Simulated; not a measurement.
# PbGeS4Li2, PBE: a self-consistent calculation at fixed positions

Program: an electronic-structure code (development build), plane waves with its own PAW datasets. The cell is a slab in vacuum. It was generated, and needn't be a real material.

## Input

Lengths are in Å, energies in eV and positions fractional. Keys for the starting density, mixing and convergence are left out.

```yaml
crystal:
  lattice:
    - [6.017302, 0.0, 0.0]
    - [-2.609688, 5.431795, 0.0]
    - [0.0, 0.0, 21.40656065]
  atoms:
    - { symbol: Pb, position: [0.380565, 0.570514, 0.60292547] }
    - { symbol: Ge, position: [0.684576, 0.310352, 0.48172339] }
    - { symbol: S, position: [0.341095, 0.323569, 0.48152399] }
    - { symbol: S, position: [0.872857, 0.488136, 0.39707453] }
    - { symbol: S, position: [0.885982, 0.544891, 0.56955644] }
    - { symbol: S, position: [0.683695, 0.941254, 0.49265024] }
    - { symbol: Li, position: [0.334468, 0.673822, 0.42487835] }
    - { symbol: Li, position: [0.052249, 0.972043, 0.54229317] }
kpoints:
  mp_grid: { grid: [4, 4, 1], shift: [0.0, 0.5, 0.0] }
magnetization:
  spin_polarized: false
scf:
  occupations: { method: gaussian, width: 0.0284 }
  lower_state_search: "off"
hamiltonian:
  pseudopotentials: { kind: paw }
  xc: pbe
efield:
  axis: 3
  dipole_correction: true
  amplitude: -0.196
basis:
  ecutwfc: 420
```

## Result

- Free energy: -20223.0159 eV per cell, -2527.8770 eV per atom (its zero depends on the PAW datasets)
- Energy extrapolated to zero smearing: -20223.0159 eV per cell
- Valence electrons: 58
- k-points at the start of the run: 8
- Spin: not polarised

Electrons near each atom are the smooth valence density's integral over a sphere (radii in Å: Pb 1.40, Ge 1.40, S 1.32, Li 1.40). The spheres may overlap, only waves up to 11 Å⁻¹ are summed, and the values aren't ionic charges.

| Atom | Electrons |
|---|---|
| Pb 1 | 11.78 |
| Ge 2 | 13.48 |
| S 3 | 5.42 |
| S 4 | 5.29 |
| S 5 | 5.27 |
| S 6 | 5.29 |
| Li 7 | 2.56 |
| Li 8 | 2.76 |

Long-wave Fourier components of the smooth valence density, as its integral over the cell times exp(-iG·r), in electrons:

| h k l | d, Å | Re | Im |
|---|---|---|---|
| 0 0 1 | 21.407 | -52.1 | 4.07 |
| 0 0 2 | 10.703 | 37.1 | -5.77 |
| 0 0 3 | 7.136 | -19.5 | 4.04 |
| 0 1 0 | 5.432 | -20.4 | -5.57 |
| 1 0 0 | 5.424 | -9.24 | 7.89 |
| 0 0 4 | 5.352 | 5.86 | 0.46 |
| 0 1 1 | 5.265 | 12.1 | 3.14 |
| 0 1 -1 | 5.265 | 21.2 | 10.1 |
| 1 0 1 | 5.258 | 14.0 | -11.8 |
| 1 0 -1 | 5.258 | 2.99 | -5.15 |
| 1 -1 0 | 5.097 | -5.21 | -0.48 |
| 1 -1 1 | 4.959 | -0.85 | 6.41 |
| 1 -1 -1 | 4.959 | 10.8 | -3.16 |
| 0 1 2 | 4.844 | 0.28 | -4.07 |

This state isn't known to be the ground state.
